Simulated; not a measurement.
# O8As4Rb4, r2SCAN: a self-consistent calculation at fixed positions

Program: an electronic-structure code (development build), plane waves with its own PAW datasets. The cell is strained, with displaced atoms. It was generated, and needn't be a real material.

## Input

Lengths are in Å, energies in eV and positions fractional. Keys for the starting density, mixing and convergence are left out.

```yaml
crystal:
  lattice:
    - [7.403878, -0.004583, -0.01799]
    - [-0.004869, 7.813329, 0.004897]
    - [-0.01334, 0.003418, 5.493481]
  atoms:
    - { symbol: O, position: [0.266793, 0.041797, 0.249614] }
    - { symbol: O, position: [0.731543, 0.985148, 0.739412] }
    - { symbol: O, position: [0.246489, 0.441254, 0.734119] }
    - { symbol: O, position: [0.742032, 0.56998, 0.251118] }
    - { symbol: As, position: [0.141267, 0.844015, 0.225347] }
    - { symbol: As, position: [0.867246, 0.121133, 0.739562] }
    - { symbol: As, position: [0.160364, 0.63446, 0.761434] }
    - { symbol: As, position: [0.81393, 0.342453, 0.199337] }
    - { symbol: Rb, position: [0.327495, 0.356294, 0.241042] }
    - { symbol: Rb, position: [0.63942, 0.581032, 0.733991] }
    - { symbol: Rb, position: [0.378803, 0.114066, 0.754629] }
    - { symbol: Rb, position: [0.638421, 0.907548, 0.256801] }
    - { symbol: O, position: [0.27961, 0.741179, 0.944768] }
    - { symbol: O, position: [0.761548, 0.22981, 0.516506] }
    - { symbol: O, position: [0.72481, 0.211946, 0.978875] }
    - { symbol: O, position: [0.307661, 0.729773, 0.476373] }
kpoints:
  mp_grid: { grid: [3, 3, 4], shift: [0.5, 0.5, 0.5] }
magnetization:
  spin_polarized: false
scf:
  occupations: { method: fermi_dirac, width: 0.1359 }
  lower_state_search: "off"
hamiltonian:
  pseudopotentials: { kind: paw }
  xc: r2scan
basis:
  ecutwfc: 500
```

## Result

- Free energy: -37118.1461 eV per cell, -2319.8841 eV per atom (its zero depends on the PAW datasets)
- Energy extrapolated to zero smearing: -37118.1460 eV per cell
- Valence electrons: 144
- k-points at the start of the run: 18
- Spin: not polarised

Electrons near each atom are the smooth valence density's integral over a sphere (radii in Å: O 0.95, As 1.40, Rb 1.40). The spheres may overlap, only waves up to 11 Å⁻¹ are summed, and the values aren't ionic charges.

| Atom | Electrons |
|---|---|
| O 1 | 5.67 |
| O 2 | 6.16 |
| O 3 | 5.83 |
| O 4 | 5.59 |
| As 5 | 14.26 |
| As 6 | 16.85 |
| As 7 | 16.08 |
| As 8 | 14.87 |
| Rb 9 | 7.50 |
| Rb 10 | 7.48 |
| Rb 11 | 7.50 |
| Rb 12 | 7.49 |
| O 13 | 5.95 |
| O 14 | 5.85 |
| O 15 | 5.89 |
| O 16 | 5.59 |

Long-wave Fourier components of the smooth valence density, as the integral over the cell of the density times exp(-iG·r), in electrons:

| h k l | d, Å | Re | Im |
|---|---|---|---|
| 0 1 0 | 7.813 | 3.39 | -2.82 |
| 1 0 0 | 7.404 | 6.63 | 0.59 |
| 0 0 1 | 5.493 | 4.33 | 3.15 |
| 1 -1 0 | 5.378 | -33.6 | 5.13 |
| 1 1 0 | 5.371 | 35.2 | 5.42 |
| 0 1 1 | 4.497 | 1.05 | -2.57 |
| 0 1 -1 | 4.491 | -2.53 | 0.02 |
| 1 0 -1 | 4.422 | 1.39 | -1.53 |
| 1 0 1 | 4.402 | 3.94 | 1.00 |
| 0 2 0 | 3.907 | -7.95 | -9.22 |
| 1 -1 -1 | 3.851 | 26.4 | -4.20 |
| 1 1 -1 | 3.845 | 29.9 | -3.10 |
| 1 1 1 | 3.835 | -24.7 | 3.28 |
| 1 -1 1 | 3.834 | -36.9 | -7.10 |

This state isn't known to be the ground state.
